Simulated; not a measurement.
# YbCuOs3, r2SCAN: a self-consistent calculation at fixed positions

Program: an electronic-structure code (development build), plane waves with its own PAW datasets. The cell is a known structure type with other elements put in, at an estimated volume. It was generated, and needn't be a real material.

## Input

Lengths are in Å, energies in eV and positions fractional. Keys for the starting density, mixing and convergence are left out.

```yaml
crystal:
  lattice:
    - [0.0, 3.972979, 0.0]
    - [3.972979, 0.0, 0.0]
    - [1.98649, 1.98649, -4.879938]
  atoms:
    - { symbol: Yb, position: [0.1365, 0.1365, 0.727] }
    - { symbol: Cu, position: [0.5221, 0.5221, 0.9558] }
    - { symbol: Os, position: [0.8858, 0.3858, 0.2284] }
    - { symbol: Os, position: [0.3858, 0.8858, 0.2284] }
    - { symbol: Os, position: [0.7504, 0.7504, 0.4992] }
kpoints:
  mp_grid: { grid: [5, 5, 4], shift: [0.0, 0.0, 0.5] }
magnetization:
  spin_polarized: false
scf:
  occupations: { method: fermi_dirac, width: 0.0408 }
  lower_state_search: standard
hamiltonian:
  pseudopotentials: { kind: paw }
  xc: r2scan
basis:
  ecutwfc: 500
```

## Result

- Free energy: -54627.4655 eV per cell, -10925.4931 eV per atom (its zero depends on the PAW datasets)
- Energy extrapolated to zero smearing: -54627.4475 eV per cell
- Valence electrons: 91
- k-points at the start of the run: 30
- Spin: not polarised

Electrons near each atom are the smooth valence density's integral over a sphere (radii in Å: Yb 1.40, Cu 1.40, Os 1.40). The spheres may overlap, only waves up to 11 Å⁻¹ are summed, and the values aren't ionic charges.

| Atom | Electrons |
|---|---|
| Yb 1 | 22.19 |
| Cu 2 | 19.67 |
| Os 3 | 15.33 |
| Os 4 | 15.33 |
| Os 5 | 15.65 |

Long-wave Fourier components of the smooth valence density, as its integral over the cell times exp(-iG·r), in electrons:

| h k l | d, Å | Re | Im |
|---|---|---|---|
| 0 0 1 | 4.880 | 4.13 | -0.54 |
| 0 1 0 | 3.680 | -3.64 | -0.81 |
| 0 1 1 | 3.680 | -3.64 | 0.81 |
| 1 0 0 | 3.680 | -3.64 | -0.81 |
| 1 0 1 | 3.680 | -3.64 | 0.81 |
| 1 1 1 | 2.809 | 21.3 | 0.00 |
| 1 -1 0 | 2.809 | 21.3 | 0.00 |
| 0 1 2 | 2.517 | -24.6 | 9.82 |
| 0 1 -1 | 2.517 | -24.6 | -9.82 |
| 1 0 2 | 2.517 | -24.6 | 9.82 |
| 1 0 -1 | 2.517 | -24.6 | -9.82 |
| 0 0 2 | 2.440 | -9.08 | -0.66 |
| 1 1 2 | 2.435 | 1.58 | 31.6 |
| 1 1 0 | 2.435 | 1.57 | -31.6 |

This state isn't known to be the ground state.
